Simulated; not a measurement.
# Ca4Rh2As4, PBE: a self-consistent calculation at fixed positions

Program: an electronic-structure code (development build), plane waves with its own PAW datasets. The cell is a known structure type with other elements put in, then strained and with its atoms displaced. It was generated, and needn't be a real material.

## Input

Lengths are in Å, energies in eV and positions fractional. Keys for the starting density, mixing and convergence are left out.

```yaml
crystal:
  lattice:
    - [4.345516, -0.017203, -0.015011]
    - [2.205651, -8.174419, 0.062074]
    - [0.024837, 0.06021, -7.11054]
  atoms:
    - { symbol: Ca, position: [0.299563, 0.39735, 0.431651] }
    - { symbol: Ca, position: [0.695288, 0.603472, 0.939133] }
    - { symbol: Ca, position: [0.469235, 0.060679, 0.767483] }
    - { symbol: Ca, position: [0.540646, 0.935584, 0.272887] }
    - { symbol: Rh, position: [0.089625, 0.803089, 0.609767] }
    - { symbol: Rh, position: [0.903017, 0.198117, 0.109331] }
    - { symbol: As, position: [0.059956, 0.873279, 0.984684] }
    - { symbol: As, position: [0.944317, 0.130443, 0.487585] }
    - { symbol: As, position: [0.304836, 0.360313, 0.988195] }
    - { symbol: As, position: [0.68804, 0.632997, 0.499155] }
kpoints:
  mp_grid: { grid: [4, 3, 3], shift: [0.0, 0.0, 0.5] }
magnetization:
  spin_polarized: false
scf:
  occupations: { method: fermi_dirac }
  lower_state_search: "off"
hamiltonian:
  pseudopotentials: { kind: paw }
  xc: pbe
basis:
  ecutwfc: 420
```

## Result

- Free energy: -39505.3497 eV per cell, -3950.5350 eV per atom (its zero depends on the PAW datasets)
- Energy extrapolated to zero smearing: -39505.2026 eV per cell
- Valence electrons: 134
- k-points at the start of the run: 19
- Spin: not polarised

Electrons near each atom are the smooth valence density's integral over a sphere (radii in Å: Ca 1.40, Rh 1.40, As 1.40). The spheres may overlap, only waves up to 11 Å⁻¹ are summed, and the values aren't ionic charges.

| Atom | Electrons |
|---|---|
| Ca 1 | 8.40 |
| Ca 2 | 8.40 |
| Ca 3 | 8.48 |
| Ca 4 | 8.46 |
| Rh 5 | 15.97 |
| Rh 6 | 15.97 |
| As 7 | 14.03 |
| As 8 | 14.02 |
| As 9 | 14.00 |
| As 10 | 14.00 |

Long-wave Fourier components of the smooth valence density, as its integral over the cell times exp(-iG·r), in electrons:

| h k l | d, Å | Re | Im |
|---|---|---|---|
| 0 1 0 | 8.165 | 13.6 | -0.43 |
| 0 0 1 | 7.110 | -0.17 | 0.91 |
| 0 1 -1 | 5.408 | 16.4 | -14.3 |
| 0 1 1 | 5.317 | -15.8 | -14.1 |
| 1 1 0 | 4.208 | 13.2 | -0.41 |
| 1 0 0 | 4.191 | 17.7 | 0.36 |
| 0 2 0 | 4.082 | -11.6 | 0.26 |
| 1 0 1 | 3.628 | 8.27 | -7.70 |
| 1 1 1 | 3.625 | -8.44 | 6.86 |
| 1 1 -1 | 3.617 | 8.33 | 7.25 |
| 1 0 -1 | 3.593 | -7.99 | -7.75 |
| 0 2 -1 | 3.567 | -2.21 | 20.4 |
| 0 0 2 | 3.555 | 45.2 | -5.69 |
| 0 2 1 | 3.514 | 0.86 | 20.4 |

This state isn't known to be the ground state.
